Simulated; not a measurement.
# Pt4Cd4Sr4, r2SCAN +U: a self-consistent calculation at fixed positions

Program: an electronic-structure code (development build), plane waves with its own PAW datasets. The cell is strained, with displaced atoms. It was generated, and needn't be a real material.

## Input

Lengths are in Å, energies in eV and positions fractional. Keys for the starting density, mixing and convergence are left out.

```yaml
crystal:
  lattice:
    - [7.742421, -0.005715, -0.000476]
    - [-0.003378, 4.577695, -0.004924]
    - [-0.000543, -0.0095, 8.820225]
  atoms:
    - { symbol: Pt, position: [0.291727, 0.234054, 0.378898] }
    - { symbol: Pt, position: [0.228112, 0.821372, 0.880894] }
    - { symbol: Pt, position: [0.783042, 0.217291, 0.120456] }
    - { symbol: Pt, position: [0.712927, 0.751743, 0.646574] }
    - { symbol: Cd, position: [0.115499, 0.230194, 0.071449] }
    - { symbol: Cd, position: [0.348292, 0.7138, 0.588976] }
    - { symbol: Cd, position: [0.61973, 0.262239, 0.405871] }
    - { symbol: Cd, position: [0.878723, 0.771642, 0.937002] }
    - { symbol: Sr, position: [0.022778, 0.216259, 0.694687] }
    - { symbol: Sr, position: [0.415913, 0.780349, 0.175316] }
    - { symbol: Sr, position: [0.533933, 0.260789, 0.801323] }
    - { symbol: Sr, position: [0.978234, 0.771034, 0.323124] }
kpoints:
  mp_grid: { grid: [3, 4, 2], shift: [0.5, 0.5, 0.5] }
magnetization:
  spin_polarized: false
scf:
  occupations: { method: fermi_dirac }
  lower_state_search: "off"
hamiltonian:
  pseudopotentials: { kind: paw }
  xc: r2scan
  hubbard:
    projectors: all-electron-ortho-atomic
    sites: [{ species: Cd, l: d, u_eff: 9.76 }]
basis:
  ecutwfc: 500
```

## Result

- Free energy: -97447.4530 eV per cell, -8120.6211 eV per atom (its zero depends on the PAW datasets)
- Energy extrapolated to zero smearing: -97447.3834 eV per cell
- Valence electrons: 192
- k-points at the start of the run: 12
- Spin: not polarised

Electrons near each atom are the smooth valence density's integral over a sphere (radii in Å: Pt 1.40, Cd 1.40, Sr 1.40). The spheres may overlap, only waves up to 11 Å⁻¹ are summed, and the values aren't ionic charges.

| Atom | Electrons |
|---|---|
| Pt 1 | 17.01 |
| Pt 2 | 17.05 |
| Pt 3 | 16.98 |
| Pt 4 | 16.94 |
| Cd 5 | 18.90 |
| Cd 6 | 18.79 |
| Cd 7 | 18.80 |
| Cd 8 | 18.83 |
| Sr 9 | 8.05 |
| Sr 10 | 8.08 |
| Sr 11 | 8.06 |
| Sr 12 | 8.01 |

Eigenvalues of the Hubbard occupation matrices (for one spin):

- Cd 5 4d: 1.00 1.00 1.00 1.00 1.00
- Cd 6 4d: 1.00 1.00 1.00 1.00 1.00
- Cd 7 4d: 1.00 1.00 1.00 1.00 1.00
- Cd 8 4d: 1.00 1.00 1.00 1.00 1.00

Long-wave Fourier components of the smooth valence density, as its integral over the cell times exp(-iG·r), in electrons:

| h k l | d, Å | Re | Im |
|---|---|---|---|
| 0 0 1 | 8.820 | 4.86 | 1.17 |
| 1 0 0 | 7.742 | 1.74 | -4.61 |
| 1 0 -1 | 5.819 | 41.0 | 3.84 |
| 1 0 1 | 5.818 | 41.1 | 2.30 |
| 0 1 0 | 4.578 | 13.4 | -1.50 |
| 0 0 2 | 4.410 | 15.5 | -0.54 |
| 0 1 -1 | 4.067 | 58.2 | 2.26 |
| 0 1 1 | 4.059 | -32.7 | 0.43 |
| 1 -1 0 | 3.943 | 4.79 | -5.09 |
| 1 1 0 | 3.938 | 11.8 | -0.47 |
| 2 0 0 | 3.871 | -30.3 | 4.38 |
| 1 0 -2 | 3.832 | -2.57 | -0.45 |
| 1 0 2 | 3.832 | 17.4 | -7.16 |
| 1 -1 1 | 3.602 | -0.74 | 6.22 |

This state isn't known to be the ground state.
